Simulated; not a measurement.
# Ir2Eu4Ga6, a composed functional +U: a self-consistent calculation at fixed positions

Program: an electronic-structure code (development build), plane waves with its own PAW datasets. The cell is disordered. It was generated, and needn't be a real material.

## Input

Lengths are in Å, energies in eV and positions fractional. Keys for the starting density, mixing and convergence are left out.

```yaml
crystal:
  lattice:
    - [6.457195, 0.220575, -0.035834]
    - [0.72121, 7.201967, -0.002702]
    - [-0.598945, -0.742789, 5.500391]
  atoms:
    - { symbol: Ir, position: [0.168189, 0.486861, 0.793116] }
    - { symbol: Ir, position: [0.321095, 0.262466, 0.4269] }
    - { symbol: Eu, position: [0.553416, 0.675243, 0.939987] }
    - { symbol: Eu, position: [0.046699, 0.099493, 0.714501] }
    - { symbol: Eu, position: [0.709633, 0.0771, 0.21899] }
    - { symbol: Eu, position: [0.82984, 0.684233, 0.479151] }
    - { symbol: Ga, position: [0.274437, 0.934023, 0.224678] }
    - { symbol: Ga, position: [0.225262, 0.576749, 0.270886] }
    - { symbol: Ga, position: [0.990883, 0.797598, 0.970849] }
    - { symbol: Ga, position: [0.578342, 0.275579, 0.808198] }
    - { symbol: Ga, position: [0.48056, 0.955514, 0.615472] }
    - { symbol: Ga, position: [0.910546, 0.41359, 0.063184] }
kpoints:
  mp_grid: { grid: [3, 3, 4], shift: [0.5, 0.5, 0.0] }
magnetization:
  spin_polarized: false
scf:
  occupations: { method: fermi_dirac }
hamiltonian:
  pseudopotentials: { kind: paw }
  xc:
    exchange: { pbe: { weight: 1.0, kappa: 1.065, mu: 0.1111 } }
    correlation: { pbe: { weight: 1.0, beta: 0.0889 } }
  hubbard:
    projectors: all-electron-ortho-atomic
    sites: [{ species: Ir, l: d, u_eff: 2.77 }]
basis:
  ecutwfc: 420
```

## Result

- Free energy: -80356.1723 eV per cell, -6696.3477 eV per atom (its zero depends on the PAW datasets)
- Energy extrapolated to zero smearing: -80354.5977 eV per cell
- Valence electrons: 180
- k-points at the start of the run: 19
- Spin: not polarised

Electrons near each atom are the smooth valence density's integral over a sphere (radii in Å: Ir 1.40, Eu 1.40, Ga 1.40). The spheres may overlap, only waves up to 11 Å⁻¹ are summed, and the values aren't ionic charges.

| Atom | Electrons |
|---|---|
| Ir 1 | 16.08 |
| Ir 2 | 16.06 |
| Eu 3 | 14.89 |
| Eu 4 | 14.81 |
| Eu 5 | 14.85 |
| Eu 6 | 14.85 |
| Ga 7 | 12.27 |
| Ga 8 | 12.14 |
| Ga 9 | 12.37 |
| Ga 10 | 12.14 |
| Ga 11 | 12.27 |
| Ga 12 | 12.24 |

Eigenvalues of the Hubbard occupation matrices (for one spin):

- Ir 1 5d: 0.77 0.78 0.81 0.83 0.87
- Ir 2 5d: 0.77 0.80 0.82 0.83 0.86

Long-wave Fourier components of the smooth valence density, as its integral over the cell times exp(-iG·r), in electrons:

| h k l | d, Å | Re | Im |
|---|---|---|---|
| 0 1 0 | 7.112 | -0.66 | 1.92 |
| 1 0 0 | 6.371 | 4.10 | -11.4 |
| 0 0 1 | 5.497 | 7.45 | 4.03 |
| 1 1 0 | 5.053 | -19.9 | 14.1 |
| 0 1 -1 | 4.652 | -21.4 | 16.0 |
| 1 -1 0 | 4.488 | -6.28 | 0.23 |
| 1 0 -1 | 4.385 | 11.2 | 11.1 |
| 0 1 1 | 4.099 | -6.48 | 4.48 |
| 1 1 -1 | 4.086 | 20.5 | -6.60 |
| 1 0 1 | 3.970 | 7.67 | 12.2 |
| 0 2 0 | 3.556 | 3.44 | -10.8 |
| 1 -1 1 | 3.496 | -15.9 | 22.6 |
| 1 -1 -1 | 3.457 | -10.8 | -8.99 |
| 1 1 1 | 3.438 | 31.3 | -5.08 |

This state isn't known to be the ground state.
